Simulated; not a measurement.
# Na2B2F8, LDA: a self-consistent calculation at fixed positions

Program: an electronic-structure code (development build), plane waves with its own PAW datasets. The cell is strained, with displaced atoms. It was generated, and needn't be a real material.

## Input

Lengths are in Å, energies in eV and positions fractional. Keys for the starting density, mixing and convergence are left out.

```yaml
crystal:
  lattice:
    - [3.428853, 3.17093, 0.015219]
    - [3.421206, -3.162581, -0.006714]
    - [-0.008449, -0.023788, -6.732711]
  atoms:
    - { symbol: Na, position: [0.655643, 0.351146, 0.754825] }
    - { symbol: Na, position: [0.322024, 0.649559, 0.250579] }
    - { symbol: B, position: [0.178477, 0.846798, 0.755839] }
    - { symbol: B, position: [0.830338, 0.172437, 0.251337] }
    - { symbol: F, position: [0.261216, 0.713879, 0.914365] }
    - { symbol: F, position: [0.728277, 0.271091, 0.433709] }
    - { symbol: F, position: [0.720937, 0.292839, 0.085312] }
    - { symbol: F, position: [0.303373, 0.708546, 0.573248] }
    - { symbol: F, position: [0.193855, 0.097556, 0.761599] }
    - { symbol: F, position: [0.784997, 0.840658, 0.263738] }
    - { symbol: F, position: [0.146364, 0.168241, 0.262996] }
    - { symbol: F, position: [0.877275, 0.78467, 0.74403] }
kpoints:
  mp_grid: { grid: [4, 4, 3], shift: [0.0, 0.0, 0.5] }
magnetization:
  spin_polarized: false
scf:
  occupations: { method: gaussian, width: 0.0823 }
  lower_state_search: "off"
hamiltonian:
  pseudopotentials: { kind: paw }
  xc: lda
basis:
  ecutwfc: 420
```

## Result

- Free energy: -9593.9706 eV per cell, -799.4975 eV per atom (its zero depends on the PAW datasets)
- Energy extrapolated to zero smearing: -9593.9706 eV per cell
- Valence electrons: 80
- k-points at the start of the run: 26
- Spin: not polarised

Electrons near each atom are the smooth valence density's integral over a sphere (radii in Å: Na 1.40, B 1.15, F 0.96). The spheres may overlap, only waves up to 11 Å⁻¹ are summed, and the values aren't ionic charges.

| Atom | Electrons |
|---|---|
| Na 1 | 8.29 |
| Na 2 | 8.31 |
| B 3 | 7.68 |
| B 4 | 5.59 |
| F 5 | 6.93 |
| F 6 | 6.82 |
| F 7 | 6.85 |
| F 8 | 6.78 |
| F 9 | 7.01 |
| F 10 | 6.72 |
| F 11 | 6.77 |
| F 12 | 6.80 |

Long-wave Fourier components of the smooth valence density, as its integral over the cell times exp(-iG·r), in electrons:

| h k l | d, Å | Re | Im |
|---|---|---|---|
| 0 0 1 | 6.733 | -1.34 | 0.28 |
| 1 0 0 | 4.656 | 1.58 | -0.75 |
| 0 1 0 | 4.645 | 0.44 | 2.43 |
| 1 0 -1 | 3.842 | -3.02 | -1.30 |
| 0 1 1 | 3.829 | -5.26 | -0.46 |
| 1 0 1 | 3.817 | 4.46 | -0.65 |
| 0 1 -1 | 3.817 | 3.83 | -0.21 |
| 1 1 0 | 3.425 | 28.5 | -1.15 |
| 0 0 2 | 3.366 | -26.3 | 2.61 |
| 1 -1 0 | 3.167 | -6.91 | -3.17 |
| 1 1 -1 | 3.056 | -0.46 | -1.90 |
| 1 1 1 | 3.050 | 0.74 | 2.23 |
| 1 -1 -1 | 2.873 | -18.9 | -2.07 |
| 1 -1 1 | 2.858 | 17.6 | -3.19 |

This state isn't known to be the ground state.
